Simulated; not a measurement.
# P2Ni2Y, a composed functional: a self-consistent calculation at fixed positions

Program: an electronic-structure code (development build), plane waves with its own PAW datasets. The cell is strained, with displaced atoms. It was generated, and needn't be a real material.

## Input

Lengths are in Å, energies in eV and positions fractional. Keys for the starting density, mixing and convergence are left out.

```yaml
crystal:
  lattice:
    - [0.001434, 3.835592, -0.003769]
    - [3.840722, 0.001434, 0.000296]
    - [1.920721, 1.923069, -4.648155]
  atoms:
    - { symbol: P, position: [0.371845, 0.348723, 0.277057], spin: 0.0 }
    - { symbol: P, position: [0.613656, 0.659777, 0.715837], spin: 0.0 }
    - { symbol: Ni, position: [0.72143, 0.241364, 0.509722], spin: 2.0 }
    - { symbol: Ni, position: [0.293247, 0.768539, 0.480766], spin: -2.0 }
    - { symbol: "Y", position: [0.996969, 0.021398, 0.996188], spin: 0.0 }
kpoints:
  mp_grid: { grid: [3, 3, 2], shift: [0, 0, 0] }
magnetization:
  spin_polarized: true
scf:
  occupations: { method: fermi_dirac }
hamiltonian:
  pseudopotentials: { kind: paw }
  xc: { preset: r2scan0, exx: 0.257 }
basis:
  ecutwfc: 500
```

## Result

The hybrid ran on the mesh above. Its free energy and density were then corrected to a 5×5×4 mesh, by adding the change that an r2SCAN run showed between the two meshes.

- Free energy: -17066.3101 eV per cell, -3413.2620 eV per atom (its zero depends on the PAW datasets)
- Valence electrons: 57
- k-points at the start of the run: 10
- Spin: collinear
- Total spin moment of the cell: about -0.2 μB

Electrons near each atom are the smooth valence density's integral over a sphere (radii in Å: P 1.39, Ni 1.38, Y 1.40). The spheres may overlap, only waves up to 11 Å⁻¹ are summed, and the values aren't ionic charges. The spin moments are the program's own, from other spheres that don't overlap.

| Atom | Electrons | Spin moment, μB |
|---|---|---|
| P 1 | 5.32 | -0.01 |
| P 2 | 5.42 | -0.02 |
| Ni 3 | 18.68 | -0.05 |
| Ni 4 | 18.73 | -0.07 |
| Y 5 | 8.93 | -0.01 |

Long-wave Fourier components of the smooth valence density, as its integral over the cell times exp(-iG·r), in electrons:

| h k l | d, Å | Re | Im |
|---|---|---|---|
| 0 0 1 | 4.646 | -25.2 | -0.79 |
| 0 1 0 | 3.550 | 6.02 | -0.86 |
| 0 1 1 | 3.549 | 2.94 | -0.68 |
| 1 0 1 | 3.548 | 7.64 | 0.03 |
| 1 0 0 | 3.543 | -3.89 | 0.27 |
| 1 1 1 | 2.715 | -18.1 | 0.92 |
| 1 -1 0 | 2.713 | -18.7 | 1.31 |
| 1 0 2 | 2.412 | 4.58 | 0.41 |
| 0 1 -1 | 2.411 | 1.28 | -0.44 |
| 0 1 2 | 2.411 | 3.07 | -0.37 |
| 1 0 -1 | 2.408 | 13.0 | -0.56 |
| 1 1 2 | 2.345 | 26.9 | -0.70 |
| 1 -1 1 | 2.344 | 26.7 | 0.92 |
| 1 1 0 | 2.343 | 26.0 | -2.19 |

This state isn't known to be the ground state.
